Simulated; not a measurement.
# Al2LaAu3, PBE: a self-consistent calculation at fixed positions

Program: an electronic-structure code (development build), plane waves with its own PAW datasets. The cell is a known structure type with other elements put in, then strained and with its atoms displaced. It was generated, and needn't be a real material.

## Input

Lengths are in Å, energies in eV and positions fractional. Keys for the starting density, mixing and convergence are left out.

```yaml
crystal:
  lattice:
    - [2.72243, 4.716067, 0.000516]
    - [-2.745812, 4.729567, 2.8e-05]
    - [0.000396, 0.000255, 4.421257]
  atoms:
    - { symbol: Al, position: [0.335828, 0.313665, 0.988149] }
    - { symbol: Al, position: [0.655854, 0.658865, 0.031942] }
    - { symbol: La, position: [0.016553, 0.978468, 0.009613] }
    - { symbol: Au, position: [0.487247, 0.502799, 0.489866] }
    - { symbol: Au, position: [0.492172, 0.019566, 0.504176] }
    - { symbol: Au, position: [0.983503, 0.486392, 0.51652] }
kpoints:
  mp_grid: { grid: [4, 4, 4], shift: [0.0, 0.0, 0.5] }
magnetization:
  spin_polarized: false
scf:
  occupations: { method: fermi_dirac, width: 0.0927 }
  lower_state_search: "off"
hamiltonian:
  pseudopotentials: { kind: paw }
  xc: pbe
basis:
  ecutwfc: 420
```

## Result

- Free energy: -46775.7728 eV per cell, -7795.9621 eV per atom (its zero depends on the PAW datasets)
- Energy extrapolated to zero smearing: -46775.7271 eV per cell
- Valence electrons: 74
- k-points at the start of the run: 32
- Spin: not polarised

Electrons near each atom are the smooth valence density's integral over a sphere (radii in Å: Al 1.40, La 1.40, Au 1.40). The spheres may overlap, only waves up to 11 Å⁻¹ are summed, and the values aren't ionic charges.

| Atom | Electrons |
|---|---|
| Al 1 | 2.26 |
| Al 2 | 2.24 |
| La 3 | 8.25 |
| Au 4 | 18.09 |
| Au 5 | 18.09 |
| Au 6 | 18.06 |

Long-wave Fourier components of the smooth valence density, as its integral over the cell times exp(-iG·r), in electrons:

| h k l | d, Å | Re | Im |
|---|---|---|---|
| 0 1 0 | 4.743 | -10.0 | -2.12 |
| 1 1 0 | 4.723 | -9.71 | -0.77 |
| 1 0 0 | 4.722 | -10.2 | -1.18 |
| 0 0 1 | 4.421 | -35.6 | 0.41 |
| 0 1 -1 | 3.234 | 15.9 | 3.29 |
| 0 1 1 | 3.234 | 16.6 | 2.54 |
| 1 1 1 | 3.228 | 16.1 | -1.95 |
| 1 0 1 | 3.228 | 16.1 | 1.35 |
| 1 1 -1 | 3.227 | 15.9 | 3.35 |
| 1 0 -1 | 3.227 | 16.2 | -1.73 |
| 1 2 0 | 2.734 | -7.16 | 5.20 |
| 1 -1 0 | 2.734 | -6.92 | -1.80 |
| 2 1 0 | 2.723 | -6.38 | -5.02 |
| 0 2 0 | 2.371 | 29.0 | -0.39 |

This state isn't known to be the ground state.
